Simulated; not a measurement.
# Tl2Mg4Se6, LDA with spin-orbit coupling: a self-consistent calculation at fixed positions

Program: an electronic-structure code (development build), plane waves with its own PAW datasets. The cell is a known structure type with other elements put in, at an estimated volume. It was generated, and needn't be a real material.

## Input

Lengths are in Å, energies in eV and positions fractional. Keys for the starting density, mixing and convergence are left out.

```yaml
crystal:
  lattice:
    - [4.896048, 5.796774, 0.0]
    - [4.896048, -5.796774, 0.0]
    - [0.0, 0.0, -5.834507]
  atoms:
    - { symbol: Tl, position: [0.6609, 0.3391, 0.75] }
    - { symbol: Tl, position: [0.3391, 0.6609, 0.25] }
    - { symbol: Mg, position: [0.8518, 0.8518, 0.0] }
    - { symbol: Mg, position: [0.1482, 0.1482, 0.5] }
    - { symbol: Mg, position: [0.1482, 0.1482, 0.0] }
    - { symbol: Mg, position: [0.8518, 0.8518, 0.5] }
    - { symbol: Se, position: [0.1212, 0.8788, 0.75] }
    - { symbol: Se, position: [0.8788, 0.1212, 0.25] }
    - { symbol: Se, position: [0.6018, 0.8364, 0.75] }
    - { symbol: Se, position: [0.3982, 0.1636, 0.25] }
    - { symbol: Se, position: [0.8364, 0.6018, 0.25] }
    - { symbol: Se, position: [0.1636, 0.3982, 0.75] }
kpoints:
  mp_grid: { grid: [3, 3, 3], shift: [0.5, 0.5, 0.0] }
magnetization:
  noncollinear: true
  spin_orbit: true
scf:
  occupations: { method: fermi_dirac }
hamiltonian:
  pseudopotentials: { kind: paw_fr }
  xc: lda
basis:
  ecutwfc: 420
```

## Result

- Free energy: -62274.1304 eV per cell, -5189.5109 eV per atom (its zero depends on the PAW datasets)
- Energy extrapolated to zero smearing: -62273.9574 eV per cell
- Valence electrons: 162
- k-points at the start of the run: 8
- Spin: spinor wavefunctions, with every site's spin moment under 0.01 μB

Electrons near each atom are the smooth valence density's integral over a sphere (radii in Å: Tl 1.40, Mg 1.40, Se 1.40). The spheres may overlap, only waves up to 11 Å⁻¹ are summed, and the values aren't ionic charges.

| Atom | Electrons |
|---|---|
| Tl 1 | 11.11 |
| Tl 2 | 11.11 |
| Mg 3 | 9.45 |
| Mg 4 | 9.45 |
| Mg 5 | 9.45 |
| Mg 6 | 9.45 |
| Se 7 | 15.17 |
| Se 8 | 15.17 |
| Se 9 | 14.99 |
| Se 10 | 14.99 |
| Se 11 | 14.99 |
| Se 12 | 14.99 |

Long-wave Fourier components of the smooth valence density, as its integral over the cell times exp(-iG·r), in electrons:

| h k l | d, Å | Re | Im |
|---|---|---|---|
| 0 1 0 | 7.481 | 22.9 | 0.00 |
| 1 0 0 | 7.481 | 22.9 | 0.00 |
| 1 -1 0 | 5.797 | 32.9 | 0.00 |
| 1 1 0 | 4.896 | -13.4 | 0.00 |
| 0 1 1 | 4.601 | -9.32 | 0.00 |
| 0 1 -1 | 4.601 | 9.32 | 0.00 |
| 1 0 1 | 4.601 | 9.32 | 0.00 |
| 1 0 -1 | 4.601 | -9.32 | 0.00 |
| 1 -1 1 | 4.112 | -9.49 | 0.00 |
| 1 -1 -1 | 4.112 | 9.49 | 0.00 |
| 0 2 0 | 3.740 | -19.4 | 0.00 |
| 2 0 0 | 3.740 | -19.4 | 0.00 |
| 1 -2 0 | 3.595 | 24.2 | 0.00 |
| 2 -1 0 | 3.595 | 24.2 | 0.00 |

This state isn't known to be the ground state.
